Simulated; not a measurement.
# F8K2Au2, r2SCAN: a self-consistent calculation at fixed positions

Program: an electronic-structure code (development build), plane waves with its own PAW datasets. The cell is strained, with displaced atoms. It was generated, and needn't be a real material.

## Input

Lengths are in Å, energies in eV and positions fractional. Keys for the starting density, mixing and convergence are left out.

```yaml
crystal:
  lattice:
    - [0.043394, 6.143627, 0.063928]
    - [6.0771, 0.043394, 0.031362]
    - [3.030456, 3.032785, -5.854897]
  atoms:
    - { symbol: F, position: [0.77941, 0.288142, 0.76793] }
    - { symbol: F, position: [0.291373, 0.445559, 0.767931] }
    - { symbol: F, position: [0.449959, 0.933502, 0.787074] }
    - { symbol: F, position: [0.947201, 0.769414, 0.777501] }
    - { symbol: F, position: [0.712075, 0.552457, 0.240436] }
    - { symbol: F, position: [0.212552, 0.724187, 0.234035] }
    - { symbol: F, position: [0.049414, 0.220336, 0.240833] }
    - { symbol: F, position: [0.551133, 0.043904, 0.232073] }
    - { symbol: K, position: [0.255813, 0.236331, 0.505114] }
    - { symbol: K, position: [0.739666, 0.740186, 0.503597] }
    - { symbol: Au, position: [0.503459, 0.995764, 0.998625] }
    - { symbol: Au, position: [0.007751, 0.498708, 0.997058] }
kpoints:
  mp_grid: { grid: [4, 4, 3], shift: [0.5, 0.5, 0.5] }
magnetization:
  spin_polarized: false
scf:
  occupations: { method: gaussian, width: 0.0263 }
  lower_state_search: "off"
hamiltonian:
  pseudopotentials: { kind: paw }
  xc: r2scan
basis:
  ecutwfc: 500
```

## Result

- Free energy: -35889.8312 eV per cell, -2990.8193 eV per atom (its zero depends on the PAW datasets)
- Energy extrapolated to zero smearing: -35889.8312 eV per cell
- Valence electrons: 112
- k-points at the start of the run: 24
- Spin: not polarised

Electrons near each atom are the smooth valence density's integral over a sphere (radii in Å: F 0.96, K 1.40, Au 1.40). The spheres may overlap, only waves up to 11 Å⁻¹ are summed, and the values aren't ionic charges.

| Atom | Electrons |
|---|---|
| F 1 | 6.67 |
| F 2 | 6.68 |
| F 3 | 6.75 |
| F 4 | 6.72 |
| F 5 | 6.65 |
| F 6 | 6.67 |
| F 7 | 6.69 |
| F 8 | 6.70 |
| K 9 | 7.81 |
| K 10 | 7.83 |
| Au 11 | 18.06 |
| Au 12 | 17.94 |

Long-wave Fourier components of the smooth valence density, as the integral over the cell of the density times exp(-iG·r), in electrons:

| h k l | d, Å | Re | Im |
|---|---|---|---|
| 0 0 1 | 5.901 | 24.1 | 0.51 |
| 1 0 0 | 5.495 | -1.26 | -0.12 |
| 0 1 0 | 5.425 | -0.54 | 1.26 |
| 1 0 1 | 5.403 | -0.10 | -0.97 |
| 0 1 1 | 5.381 | 0.73 | -0.22 |
| 1 1 1 | 4.350 | -29.1 | 1.43 |
| 1 -1 0 | 4.290 | -28.3 | 0.63 |
| 1 1 0 | 3.539 | -38.9 | -1.42 |
| 1 -1 -1 | 3.482 | -39.3 | 1.75 |
| 1 1 2 | 3.466 | -37.1 | -0.82 |
| 1 -1 1 | 3.458 | -38.7 | 1.74 |
| 1 0 -1 | 3.344 | 0.01 | -0.24 |
| 0 1 -1 | 3.318 | 0.76 | 2.35 |
| 0 1 2 | 3.288 | 0.20 | 0.16 |

This state isn't known to be the ground state.
